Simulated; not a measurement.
# O9Ba6, a composed functional: a self-consistent calculation at fixed positions

Program: an electronic-structure code (development build), plane waves with its own PAW datasets. The cell is a known structure type with other elements put in, at an estimated volume. It was generated, and needn't be a real material.

## Input

Lengths are in Å, energies in eV and positions fractional. Keys for the starting density, mixing and convergence are left out.

```yaml
crystal:
  lattice:
    - [0.0, 3.898053, 0.0]
    - [7.628623, -1.949027, 0.0]
    - [1.65034, 0.0, -9.372962]
  atoms:
    - { symbol: O, position: [0.1289, 0.2578, 0.7136] }
    - { symbol: O, position: [0.8711, 0.7422, 0.2864] }
    - { symbol: O, position: [0.5, 0.0, 0.0] }
    - { symbol: Ba, position: [0.96627, 0.93254, 0.81206] }
    - { symbol: Ba, position: [0.03373, 0.06746, 0.18794] }
    - { symbol: O, position: [0.825, 0.65, 0.9735] }
    - { symbol: O, position: [0.175, 0.35, 0.0265] }
    - { symbol: Ba, position: [0.63463, 0.26926, 0.50997] }
    - { symbol: Ba, position: [0.36537, 0.73074, 0.49003] }
    - { symbol: O, position: [0.7984, 0.5968, 0.6262] }
    - { symbol: O, position: [0.2016, 0.4032, 0.3738] }
    - { symbol: Ba, position: [0.68996, 0.37992, 0.86218] }
    - { symbol: Ba, position: [0.31004, 0.62008, 0.13782] }
    - { symbol: O, position: [0.4741, 0.9482, 0.6562] }
    - { symbol: O, position: [0.5259, 0.0518, 0.3438] }
kpoints:
  mp_grid: { grid: [5, 3, 2], shift: [0.5, 0.5, 0.5] }
magnetization:
  spin_polarized: false
scf:
  occupations: { method: methfessel_paxton, width: 0.0827 }
  lower_state_search: "off"
hamiltonian:
  pseudopotentials: { kind: paw }
  xc: { exchange: { pbe: 0.82, rpbe: 0.18 }, correlation: pbe }
basis:
  ecutwfc: 420
```

## Result

- Free energy: -40820.3278 eV per cell, -2721.3552 eV per atom (its zero depends on the PAW datasets)
- Energy extrapolated to zero smearing: -40820.3275 eV per cell
- Valence electrons: 114
- k-points at the start of the run: 15
- Spin: not polarised

Electrons near each atom are the smooth valence density's integral over a sphere (radii in Å: O 0.95, Ba 1.40). The spheres may overlap, only waves up to 11 Å⁻¹ are summed, and the values aren't ionic charges.

| Atom | Electrons |
|---|---|
| O 1 | 5.49 |
| O 2 | 5.49 |
| O 3 | 5.46 |
| Ba 4 | 7.51 |
| Ba 5 | 7.51 |
| O 6 | 5.56 |
| O 7 | 5.56 |
| Ba 8 | 7.50 |
| Ba 9 | 7.50 |
| O 10 | 5.50 |
| O 11 | 5.50 |
| Ba 12 | 7.51 |
| Ba 13 | 7.51 |
| O 14 | 5.56 |
| O 15 | 5.56 |

Long-wave Fourier components of the smooth valence density, as its integral over the cell times exp(-iG·r), in electrons:

| h k l | d, Å | Re | Im |
|---|---|---|---|
| 0 0 1 | 9.373 | 0.54 | 0.00 |
| 0 1 0 | 7.513 | 0.89 | 0.00 |
| 0 1 1 | 6.432 | 4.78 | 0.00 |
| 0 1 -1 | 5.421 | -4.97 | 0.00 |
| 0 0 2 | 4.686 | 3.17 | 0.00 |
| 0 1 2 | 4.327 | -6.63 | 0.00 |
| 1 0 0 | 3.773 | -1.08 | 0.00 |
| 1 -1 0 | 3.773 | -1.08 | 0.00 |
| 0 2 0 | 3.756 | 0.95 | 0.00 |
| 0 2 1 | 3.716 | -2.50 | 0.00 |
| 0 1 -2 | 3.699 | -14.2 | 0.00 |
| 1 0 1 | 3.554 | -0.03 | 0.00 |
| 1 -1 -1 | 3.554 | -0.03 | 0.00 |
| 1 0 -1 | 3.449 | 16.6 | 0.00 |

This state isn't known to be the ground state.
